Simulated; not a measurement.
# Cl4Se4Nb2, r2SCAN: a self-consistent calculation at fixed positions

Program: an electronic-structure code (development build), plane waves with its own PAW datasets. The cell matches entry 1522780 of the Crystallography Open Database, at 1.017 times its volume per atom.

## Input

Lengths are in Å, energies in eV and positions fractional. Keys for the starting density, mixing and convergence are left out.

```yaml
crystal:
  lattice:
    - [6.386052, 0.0, 0.0]
    - [-3.188681, 5.750172, 0.0]
    - [-2.658478, 1.797699, 6.559209]
  atoms:
    - { symbol: Cl, position: [0.5747, 0.3522, 0.2157] }
    - { symbol: Cl, position: [0.4253, 0.6478, 0.7843] }
    - { symbol: Se, position: [0.9165, 0.1049, 0.6679] }
    - { symbol: Se, position: [0.0835, 0.8951, 0.3321] }
    - { symbol: Cl, position: [0.1603, 0.5113, 0.2164] }
    - { symbol: Cl, position: [0.8397, 0.4887, 0.7836] }
    - { symbol: Se, position: [0.2673, 0.0465, 0.8542] }
    - { symbol: Se, position: [0.7327, 0.9535, 0.1458] }
    - { symbol: Nb, position: [0.129, 0.2601, 0.9997] }
    - { symbol: Nb, position: [0.871, 0.7399, 0.0003] }
kpoints:
  mp_grid: { grid: [4, 3, 3], shift: [0.5, 0.0, 0.0] }
magnetization:
  spin_polarized: false
scf:
  occupations: { method: fermi_dirac }
  lower_state_search: "off"
hamiltonian:
  pseudopotentials: { kind: paw }
  xc: r2scan
basis:
  ecutwfc: 500
```

## Result

- Free energy: -35385.1090 eV per cell, -3538.5109 eV per atom (its zero depends on the PAW datasets)
- Energy extrapolated to zero smearing: -35385.1079 eV per cell
- Valence electrons: 118
- k-points at the start of the run: 18
- Spin: not polarised

Electrons near each atom are the smooth valence density's integral over a sphere (radii in Å: Cl 1.28, Se 1.40, Nb 1.40). The spheres may overlap, only waves up to 11 Å⁻¹ are summed, and the values aren't ionic charges.

| Atom | Electrons |
|---|---|
| Cl 1 | 6.26 |
| Cl 2 | 6.26 |
| Se 3 | 15.11 |
| Se 4 | 15.11 |
| Cl 5 | 6.26 |
| Cl 6 | 6.26 |
| Se 7 | 15.14 |
| Se 8 | 15.14 |
| Nb 9 | 11.25 |
| Nb 10 | 11.25 |

Long-wave Fourier components of the smooth valence density, as the integral over the cell of the density times exp(-iG·r), in electrons:

| h k l | d, Å | Re | Im |
|---|---|---|---|
| 0 0 1 | 6.559 | 30.5 | 0.00 |
| 0 1 0 | 5.546 | 29.4 | 0.00 |
| 1 0 0 | 5.453 | 31.3 | 0.00 |
| 1 -1 -1 | 5.245 | 13.4 | 0.00 |
| 1 -1 0 | 5.017 | 24.3 | 0.00 |
| 0 1 1 | 4.925 | 13.5 | 0.00 |
| 1 0 -1 | 4.726 | -6.17 | 0.00 |
| 1 0 1 | 3.808 | 4.09 | 0.00 |
| 0 1 -1 | 3.772 | -11.3 | 0.00 |
| 1 -1 -2 | 3.548 | -32.5 | 0.00 |
| 1 -1 1 | 3.341 | 5.88 | 0.00 |
| 1 1 0 | 3.287 | 6.20 | 0.00 |
| 1 -2 -1 | 3.280 | 3.95 | 0.00 |
| 0 0 2 | 3.280 | -17.3 | 0.00 |

This state isn't known to be the ground state.
